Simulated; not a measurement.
# Ho4Ni4Ga3, r2SCAN: a self-consistent calculation at fixed positions

Program: an electronic-structure code (development build), plane waves with its own PAW datasets. The cell is a crystal's, with a point defect. It was generated, and needn't be a real material.

## Input

Lengths are in Å, energies in eV and positions fractional. Keys for the starting density, mixing and convergence are left out.

```yaml
crystal:
  lattice:
    - [7.05141, -0.001098, -0.01402]
    - [-0.000689, 4.194049, -0.023123]
    - [-0.015063, -0.039582, 7.416391]
  atoms:
    - { symbol: Ho, position: [0.026044, 0.210549, 0.192328] }
    - { symbol: Ho, position: [0.487772, 0.711851, 0.690469] }
    - { symbol: Ho, position: [0.518558, 0.205725, 0.309158] }
    - { symbol: Ho, position: [0.977993, 0.749751, 0.801867] }
    - { symbol: Ni, position: [0.79461, 0.220313, 0.585517] }
    - { symbol: Ni, position: [0.687746, 0.745207, 0.097732] }
    - { symbol: Ni, position: [0.310048, 0.240349, 0.910368] }
    - { symbol: Ni, position: [0.188348, 0.766703, 0.41881] }
    - { symbol: Ga, position: [0.203927, 0.25364, 0.584168] }
    - { symbol: Ga, position: [0.714845, 0.218734, 0.921345] }
    - { symbol: Ga, position: [0.809347, 0.713995, 0.441923] }
kpoints:
  mp_grid: { grid: [3, 4, 3], shift: [0.0, 0.5, 0.0] }
magnetization:
  spin_polarized: false
scf:
  occupations: { method: fermi_dirac, width: 0.0329 }
hamiltonian:
  pseudopotentials: { kind: paw }
  xc: r2scan
basis:
  ecutwfc: 500
```

## Result

- Free energy: -80066.7324 eV per cell, -7278.7939 eV per atom (its zero depends on the PAW datasets)
- Energy extrapolated to zero smearing: -80066.5558 eV per cell
- Valence electrons: 195
- k-points at the start of the run: 18
- Spin: not polarised

Electrons near each atom are the smooth valence density's integral over a sphere (radii in Å: Ho 1.40, Ni 1.38, Ga 1.40). The spheres may overlap, only waves up to 11 Å⁻¹ are summed, and the values aren't ionic charges.

| Atom | Electrons |
|---|---|
| Ho 1 | 18.88 |
| Ho 2 | 18.94 |
| Ho 3 | 18.92 |
| Ho 4 | 18.94 |
| Ni 5 | 17.78 |
| Ni 6 | 17.59 |
| Ni 7 | 17.41 |
| Ni 8 | 17.65 |
| Ga 9 | 12.26 |
| Ga 10 | 12.27 |
| Ga 11 | 12.32 |

Long-wave Fourier components of the smooth valence density, as its integral over the cell times exp(-iG·r), in electrons:

| h k l | d, Å | Re | Im |
|---|---|---|---|
| 0 0 1 | 7.416 | -13.3 | 7.46 |
| 1 0 0 | 7.051 | 3.29 | 12.2 |
| 1 0 -1 | 5.120 | -7.30 | 9.05 |
| 1 0 1 | 5.100 | -0.20 | 6.84 |
| 0 1 0 | 4.194 | 9.03 | -9.77 |
| 0 0 2 | 3.708 | -1.83 | 4.50 |
| 0 1 -1 | 3.668 | 13.1 | -2.53 |
| 0 1 1 | 3.634 | -9.36 | -18.1 |
| 1 -1 0 | 3.605 | 13.5 | -4.26 |
| 1 1 0 | 3.604 | -7.52 | 4.60 |
| 2 0 0 | 3.526 | -10.8 | -7.46 |
| 1 0 -2 | 3.287 | -18.9 | 6.28 |
| 1 0 2 | 3.276 | 23.7 | 4.41 |
| 1 1 -1 | 3.256 | -18.5 | -6.64 |

This state isn't known to be the ground state.
